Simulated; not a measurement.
# Y2Cd2Cs2Se6, a composed functional: a self-consistent calculation at fixed positions

Program: an electronic-structure code (development build), plane waves with its own PAW datasets. The cell is a known structure type with other elements put in, then strained and with its atoms displaced. It was generated, and needn't be a real material.

## Input

Lengths are in Å, energies in eV and positions fractional. Keys for the starting density, mixing and convergence are left out.

```yaml
crystal:
  lattice:
    - [4.38521, -0.007034, 0.00576]
    - [2.205233, -7.866505, -0.009464]
    - [-0.014994, -0.017898, -11.390799]
  atoms:
    - { symbol: "Y", position: [0.001559, 0.999246, 0.99912] }
    - { symbol: "Y", position: [0.001585, 0.000293, 0.497579] }
    - { symbol: Cd, position: [0.460031, 0.081934, 0.748764] }
    - { symbol: Cd, position: [0.54912, 0.919323, 0.250219] }
    - { symbol: Cs, position: [0.737459, 0.508392, 0.749589] }
    - { symbol: Cs, position: [0.258907, 0.480504, 0.250268] }
    - { symbol: Se, position: [0.064042, 0.872502, 0.751822] }
    - { symbol: Se, position: [0.936533, 0.127244, 0.251173] }
    - { symbol: Se, position: [0.37013, 0.247652, 0.950732] }
    - { symbol: Se, position: [0.626416, 0.75712, 0.445264] }
    - { symbol: Se, position: [0.619399, 0.758549, 0.052025] }
    - { symbol: Se, position: [0.382879, 0.242426, 0.552671] }
kpoints:
  mp_grid: { grid: [4, 3, 2], shift: [0.0, 0.5, 0.0] }
magnetization:
  spin_polarized: false
scf:
  occupations: { method: fermi_dirac, width: 0.0528 }
  lower_state_search: "off"
hamiltonian:
  pseudopotentials: { kind: paw }
  xc: { exchange: { b88: 0.12, slater: 0.88 }, correlation: pbe }
basis:
  ecutwfc: 420
```

## Result

- Free energy: -66745.4026 eV per cell, -5562.1169 eV per atom (its zero depends on the PAW datasets)
- Energy extrapolated to zero smearing: -66745.4026 eV per cell
- Valence electrons: 176
- k-points at the start of the run: 14
- Spin: not polarised

Electrons near each atom are the smooth valence density's integral over a sphere (radii in Å: Y 1.40, Cd 1.40, Cs 1.40, Se 1.40). The spheres may overlap, only waves up to 11 Å⁻¹ are summed, and the values aren't ionic charges.

| Atom | Electrons |
|---|---|
| Y 1 | 8.69 |
| Y 2 | 8.69 |
| Cd 3 | 18.77 |
| Cd 4 | 18.80 |
| Cs 5 | 6.67 |
| Cs 6 | 6.66 |
| Se 7 | 14.98 |
| Se 8 | 14.99 |
| Se 9 | 14.95 |
| Se 10 | 14.98 |
| Se 11 | 14.97 |
| Se 12 | 14.98 |

Long-wave Fourier components of the smooth valence density, as its integral over the cell times exp(-iG·r), in electrons:

| h k l | d, Å | Re | Im |
|---|---|---|---|
| 0 0 1 | 11.391 | 0.05 | -0.55 |
| 0 1 0 | 7.863 | 60.1 | -0.62 |
| 0 1 1 | 6.481 | 14.0 | -0.13 |
| 0 1 -1 | 6.461 | -14.8 | 0.67 |
| 0 0 2 | 5.695 | -14.1 | 0.55 |
| 0 1 2 | 4.619 | -21.1 | 0.15 |
| 0 1 -2 | 4.606 | -19.1 | -0.17 |
| 1 1 0 | 4.228 | -31.3 | 1.14 |
| 1 0 0 | 4.221 | -30.7 | 0.64 |
| 1 1 -1 | 3.966 | 19.0 | -1.55 |
| 1 0 -1 | 3.962 | -20.3 | -1.00 |
| 1 1 1 | 3.961 | -19.1 | 0.35 |
| 1 0 1 | 3.953 | 21.1 | -1.32 |
| 0 2 0 | 3.932 | -12.5 | 1.45 |

This state isn't known to be the ground state.
